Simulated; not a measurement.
# SnCa3O, r2SCAN: a self-consistent calculation at fixed positions

Program: an electronic-structure code (development build), plane waves with its own PAW datasets. The cell is strained, with displaced atoms. It was generated, and needn't be a real material.

## Input

Lengths are in Å, energies in eV and positions fractional. Keys for the starting density, mixing and convergence are left out.

```yaml
crystal:
  lattice:
    - [4.963317, 0.003155, 0.000256]
    - [0.003155, 4.957383, -0.00114]
    - [0.000256, -0.00114, 4.95321]
  atoms:
    - { symbol: Sn, position: [0.470209, 0.477734, 0.508229] }
    - { symbol: Ca, position: [0.519751, 0.982342, 0.008126] }
    - { symbol: Ca, position: [0.018833, 0.468118, 0.984934] }
    - { symbol: Ca, position: [0.949906, 0.982405, 0.502709] }
    - { symbol: O, position: [0.954113, 0.001365, 0.985274] }
kpoints:
  mp_grid: { grid: [4, 4, 4], shift: [0.0, 0.0, 0.0] }
magnetization:
  spin_polarized: false
scf:
  occupations: { method: methfessel_paxton, width: 0.0142 }
  lower_state_search: "off"
hamiltonian:
  pseudopotentials: { kind: paw }
  xc: r2scan
basis:
  ecutwfc: 500
```

## Result

- Free energy: -12078.2192 eV per cell, -2415.6438 eV per atom (its zero depends on the PAW datasets)
- Energy extrapolated to zero smearing: -12078.2192 eV per cell
- Valence electrons: 50
- k-points at the start of the run: 36
- Spin: not polarised

Electrons near each atom are the smooth valence density's integral over a sphere (radii in Å: Sn 1.40, Ca 1.40, O 0.95). The spheres may overlap, only waves up to 11 Å⁻¹ are summed, and the values aren't ionic charges.

| Atom | Electrons |
|---|---|
| Sn 1 | 12.32 |
| Ca 2 | 8.52 |
| Ca 3 | 8.44 |
| Ca 4 | 8.43 |
| O 5 | 5.67 |

Long-wave Fourier components of the smooth valence density, as the integral over the cell of the density times exp(-iG·r), in electrons:

| h k l | d, Å | Re | Im |
|---|---|---|---|
| 1 0 0 | 4.963 | 1.34 | 1.88 |
| 0 1 0 | 4.957 | 1.93 | -1.49 |
| 0 0 1 | 4.953 | 1.72 | 1.58 |
| 1 1 0 | 3.510 | 6.78 | 6.54 |
| 1 0 1 | 3.506 | 7.93 | 2.26 |
| 1 0 -1 | 3.506 | 7.85 | 0.29 |
| 1 -1 0 | 3.505 | 8.12 | 6.65 |
| 0 1 -1 | 3.505 | 7.84 | 0.79 |
| 0 1 1 | 3.503 | 8.26 | -0.80 |
| 1 1 -1 | 2.864 | -18.4 | -4.48 |
| 1 1 1 | 2.863 | -18.9 | -3.21 |
| 1 -1 1 | 2.862 | -19.3 | 3.48 |
| 1 -1 -1 | 2.861 | -18.8 | 2.12 |
| 2 0 0 | 2.482 | 22.5 | 5.14 |

This state isn't known to be the ground state.
